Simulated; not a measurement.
# Ce2Si2Os2, r2SCAN: a self-consistent calculation at fixed positions

Program: an electronic-structure code (development build), plane waves with its own PAW datasets. The cell is strained, with displaced atoms. It was generated, and needn't be a real material.

## Input

Lengths are in Å, energies in eV and positions fractional. Keys for the starting density, mixing and convergence are left out.

```yaml
crystal:
  lattice:
    - [4.102461, -0.031457, 0.019651]
    - [-0.031457, 4.121388, 0.010468]
    - [0.032805, 0.017475, 6.779315]
  atoms:
    - { symbol: Ce, position: [0.237482, 0.222559, 0.670226] }
    - { symbol: Ce, position: [0.757632, 0.740007, 0.328008] }
    - { symbol: Si, position: [0.246465, 0.256391, 0.171129] }
    - { symbol: Si, position: [0.740201, 0.732422, 0.821457] }
    - { symbol: Os, position: [0.740192, 0.237303, 0.997142] }
    - { symbol: Os, position: [0.249027, 0.758679, 0.009571] }
kpoints:
  mp_grid: { grid: [5, 5, 3], shift: [0.0, 0.5, 0.0] }
magnetization:
  spin_polarized: false
scf:
  occupations: { method: fermi_dirac }
  lower_state_search: standard
hamiltonian:
  pseudopotentials: { kind: paw }
  xc: r2scan
basis:
  ecutwfc: 500
```

## Result

- Free energy: -37256.5364 eV per cell, -6209.4227 eV per atom (its zero depends on the PAW datasets)
- Energy extrapolated to zero smearing: -37256.3967 eV per cell
- Valence electrons: 64
- k-points at the start of the run: 38
- Spin: not polarised

Electrons near each atom are the smooth valence density's integral over a sphere (radii in Å: Ce 1.40, Si 1.40, Os 1.40). The spheres may overlap, only waves up to 11 Å⁻¹ are summed, and the values aren't ionic charges.

| Atom | Electrons |
|---|---|
| Ce 1 | 9.41 |
| Ce 2 | 9.43 |
| Si 3 | 4.28 |
| Si 4 | 4.10 |
| Os 5 | 15.36 |
| Os 6 | 15.36 |

Long-wave Fourier components of the smooth valence density, as its integral over the cell times exp(-iG·r), in electrons:

| h k l | d, Å | Re | Im |
|---|---|---|---|
| 0 0 1 | 6.779 | 22.2 | -0.59 |
| 0 1 0 | 4.121 | 2.02 | 0.10 |
| 1 0 0 | 4.102 | 0.15 | -0.01 |
| 0 1 1 | 3.530 | 9.12 | 1.03 |
| 1 0 1 | 3.525 | 5.48 | -0.01 |
| 0 1 -1 | 3.513 | -7.03 | -1.14 |
| 1 0 -1 | 3.494 | -7.36 | -0.03 |
| 0 0 2 | 3.389 | 12.3 | -1.03 |
| 1 -1 0 | 2.930 | -7.17 | -1.25 |
| 1 1 0 | 2.885 | 7.23 | -0.45 |
| 1 -1 1 | 2.692 | -19.0 | 0.33 |
| 1 -1 -1 | 2.686 | -18.9 | -0.35 |
| 1 1 1 | 2.665 | 19.4 | 0.91 |
| 1 1 -1 | 2.645 | 17.6 | 1.33 |

This state isn't known to be the ground state.
